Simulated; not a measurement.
# In2O10Br2C2, r2SCAN: a self-consistent calculation at fixed positions

Program: an electronic-structure code (development build), plane waves with its own PAW datasets. The cell is a known structure type with other elements put in, at an estimated volume. It was generated, and needn't be a real material.

## Input

Lengths are in Å, energies in eV and positions fractional. Keys for the starting density, mixing and convergence are left out.

```yaml
crystal:
  lattice:
    - [2.483046, 4.300762, 0.0]
    - [-2.483046, 4.300762, 0.0]
    - [0.0, 0.0, 10.145571]
  atoms:
    - { symbol: In, position: [0.0, 0.0, 0.0] }
    - { symbol: In, position: [0.0, 0.0, 0.5] }
    - { symbol: O, position: [0.3333, 0.3334, 0.435] }
    - { symbol: O, position: [0.6666, 0.6667, 0.935] }
    - { symbol: O, position: [0.3333, 0.3334, 0.065] }
    - { symbol: O, position: [0.6667, 0.6667, 0.565] }
    - { symbol: Br, position: [0.3333, 0.3334, 0.25] }
    - { symbol: Br, position: [0.6666, 0.6667, 0.75] }
    - { symbol: O, position: [0.811, 0.811, 0.25] }
    - { symbol: O, position: [0.189, 0.622, 0.75] }
    - { symbol: O, position: [0.378, 0.811, 0.25] }
    - { symbol: O, position: [0.189, 0.189, 0.75] }
    - { symbol: O, position: [0.811, 0.378, 0.25] }
    - { symbol: O, position: [0.622, 0.189, 0.75] }
    - { symbol: C, position: [0.6667, 0.6666, 0.25] }
    - { symbol: C, position: [0.3334, 0.3333, 0.75] }
kpoints:
  mp_grid: { grid: [4, 4, 2], shift: [0.0, 0.0, 0.0] }
magnetization:
  spin_polarized: false
scf:
  occupations: { method: fermi_dirac, width: 0.1391 }
  lower_state_search: "off"
hamiltonian:
  pseudopotentials: { kind: paw }
  xc: r2scan
basis:
  ecutwfc: 500
```

## Result

- Free energy: -22976.7652 eV per cell, -1436.0478 eV per atom (its zero depends on the PAW datasets)
- Energy extrapolated to zero smearing: -22976.6644 eV per cell
- Valence electrons: 108
- k-points at the start of the run: 20
- Spin: not polarised

Electrons near each atom are the smooth valence density's integral over a sphere (radii in Å: In 1.40, O 0.95, Br 1.40, C 1.06). The spheres may overlap, only waves up to 11 Å⁻¹ are summed, and the values aren't ionic charges.

| Atom | Electrons |
|---|---|
| In 1 | 10.98 |
| In 2 | 10.98 |
| O 3 | 5.49 |
| O 4 | 5.49 |
| O 5 | 5.49 |
| O 6 | 5.49 |
| Br 7 | 6.31 |
| Br 8 | 6.31 |
| O 9 | 5.98 |
| O 10 | 5.98 |
| O 11 | 5.98 |
| O 12 | 5.98 |
| O 13 | 5.98 |
| O 14 | 5.98 |
| C 15 | 6.52 |
| C 16 | 6.52 |

Long-wave Fourier components of the smooth valence density, as its integral over the cell times exp(-iG·r), in electrons:

| h k l | d, Å | Re | Im |
|---|---|---|---|
| 0 0 2 | 5.073 | -12.8 | 0.00 |
| 1 1 0 | 4.301 | 1.87 | 0.00 |
| 0 1 0 | 4.301 | 1.86 | 0.00 |
| 1 0 0 | 4.301 | 1.86 | 0.00 |
| 1 1 1 | 3.960 | -2.59 | 0.00 |
| 1 1 -1 | 3.960 | 2.60 | 0.00 |
| 0 1 1 | 3.960 | 2.60 | 0.01 |
| 0 1 -1 | 3.960 | -2.60 | -0.01 |
| 1 0 1 | 3.960 | 2.59 | -0.01 |
| 1 0 -1 | 3.960 | -2.60 | 0.00 |
| 1 1 2 | 3.280 | 14.5 | 0.00 |
| 1 1 -2 | 3.280 | 14.5 | 0.00 |
| 0 1 2 | 3.280 | 14.5 | 0.00 |
| 0 1 -2 | 3.280 | 14.5 | 0.00 |

This state isn't known to be the ground state.
